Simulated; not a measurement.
# BaB6, r2SCAN: a self-consistent calculation at fixed positions

Program: an electronic-structure code (development build), plane waves with its own PAW datasets. The cell is disordered. It was generated, and needn't be a real material.

## Input

Lengths are in Å, energies in eV and positions fractional. Keys for the starting density, mixing and convergence are left out.

```yaml
crystal:
  lattice:
    - [4.822716, -0.261862, -0.028352]
    - [-0.164197, 3.680975, -0.950231]
    - [-0.365676, 0.299142, 4.471976]
  atoms:
    - { symbol: Ba, position: [0.515852, 0.796002, 0.000267] }
    - { symbol: B, position: [0.876357, 0.862675, 0.595714] }
    - { symbol: B, position: [0.014629, 0.061108, 0.265879] }
    - { symbol: B, position: [0.230923, 0.809563, 0.483068] }
    - { symbol: B, position: [0.146126, 0.265641, 0.674187] }
    - { symbol: B, position: [0.766644, 0.401788, 0.36738] }
    - { symbol: B, position: [0.343586, 0.358877, 0.354696] }
kpoints:
  mp_grid: { grid: [4, 5, 4], shift: [0.5, 0.5, 0.5] }
magnetization:
  spin_polarized: false
scf:
  occupations: { method: fermi_dirac }
  lower_state_search: "off"
hamiltonian:
  pseudopotentials: { kind: paw }
  xc: r2scan
basis:
  ecutwfc: 500
```

## Result

- Free energy: -6896.2182 eV per cell, -985.1740 eV per atom (its zero depends on the PAW datasets)
- Energy extrapolated to zero smearing: -6896.1842 eV per cell
- Valence electrons: 28
- k-points at the start of the run: 40
- Spin: not polarised

Electrons near each atom are the smooth valence density's integral over a sphere (radii in Å: Ba 1.40, B 1.15). The spheres may overlap, only waves up to 11 Å⁻¹ are summed, and the values aren't ionic charges.

| Atom | Electrons |
|---|---|
| Ba 1 | 7.72 |
| B 2 | 2.90 |
| B 3 | 3.12 |
| B 4 | 3.01 |
| B 5 | 2.86 |
| B 6 | 2.70 |
| B 7 | 2.99 |

Long-wave Fourier components of the smooth valence density, as its integral over the cell times exp(-iG·r), in electrons:

| h k l | d, Å | Re | Im |
|---|---|---|---|
| 1 0 0 | 4.779 | -1.99 | -1.63 |
| 0 0 1 | 4.396 | -1.61 | -2.51 |
| 0 1 0 | 3.719 | 2.13 | 2.82 |
| 1 0 -1 | 3.429 | -5.81 | 0.94 |
| 0 1 -1 | 3.151 | 2.38 | 2.63 |
| 1 -1 0 | 3.110 | 2.46 | 3.37 |
| 1 0 1 | 3.072 | -4.38 | 1.62 |
| 1 1 0 | 2.787 | 0.29 | -2.84 |
| 1 -1 1 | 2.651 | -1.99 | 3.38 |
| 1 1 -1 | 2.611 | -1.29 | -0.64 |
| 0 1 1 | 2.605 | -0.24 | 2.52 |
| 1 -1 -1 | 2.440 | -0.39 | 2.63 |
| 2 0 0 | 2.390 | 0.58 | 0.29 |
| 2 0 -1 | 2.204 | 2.06 | -0.71 |

This state isn't known to be the ground state.
